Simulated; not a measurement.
# TmHg, PBE: a self-consistent calculation at fixed positions

Program: an electronic-structure code (development build), plane waves with its own PAW datasets. The cell is a slab in vacuum. It was generated, and needn't be a real material.

## Input

Lengths are in Å, energies in eV and positions fractional. Keys for the starting density, mixing and convergence are left out.

```yaml
crystal:
  lattice:
    - [3.643392, 0.0, 0.0]
    - [-0.175422, -3.643045, 0.0]
    - [0.0, 0.0, 18.73313465]
  atoms:
    - { symbol: Tm, position: [0.536286, 0.417019, 0.54625853] }
    - { symbol: Hg, position: [0.988662, 0.911204, 0.45374147] }
kpoints:
  mp_grid: { grid: [5, 5, 1], shift: [0.0, 0.5, 0.0] }
magnetization:
  spin_polarized: true
scf:
  occupations: { method: fermi_dirac }
hamiltonian:
  pseudopotentials: { kind: paw }
  xc: pbe
efield:
  axis: 3
  dipole_correction: true
  amplitude: -0.165
basis:
  ecutwfc: 420
```

## Result

- Free energy: -26724.7350 eV per cell, -13362.3675 eV per atom (its zero depends on the PAW datasets)
- Energy extrapolated to zero smearing: -26724.6047 eV per cell
- Valence electrons: 43
- k-points at the start of the run: 13
- Spin: collinear
- Total spin moment of the cell: about 1.1 μB

Electrons near each atom are the smooth valence density's integral over a sphere (radii in Å: Tm 1.40, Hg 1.40). The spheres may overlap, only waves up to 11 Å⁻¹ are summed, and the values aren't ionic charges. The spin moments are the program's own, from other spheres that don't overlap.

| Atom | Electrons | Spin moment, μB |
|---|---|---|
| Tm 1 | 20.83 | 1.18 |
| Hg 2 | 18.59 | -0.01 |

Long-wave Fourier components of the smooth valence density, as the integral over the cell of the density times exp(-iG·r), in electrons:

| h k l | d, Å | Re | Im |
|---|---|---|---|
| 0 0 1 | 18.733 | -40.6 | 0.84 |
| 0 0 2 | 9.367 | 34.1 | -1.56 |
| 0 0 3 | 6.244 | -24.7 | 2.14 |
| 0 0 4 | 4.683 | 14.2 | -2.63 |
| 0 0 5 | 3.747 | -3.92 | 3.02 |
| 0 1 0 | 3.643 | -2.81 | -1.01 |
| 1 0 0 | 3.639 | -2.55 | 4.94 |
| 0 1 1 | 3.576 | 7.29 | -6.67 |
| 0 1 -1 | 3.576 | -1.85 | 8.64 |
| 1 0 1 | 3.572 | 1.68 | -13.5 |
| 1 0 -1 | 3.572 | 3.28 | 4.07 |
| 0 1 2 | 3.395 | -11.0 | 13.4 |
| 0 1 -2 | 3.395 | 6.09 | -15.2 |
| 1 0 2 | 3.392 | -0.73 | 20.4 |

This state isn't known to be the ground state. An open f shell has many self-consistent states, and a run often ends in a higher one.
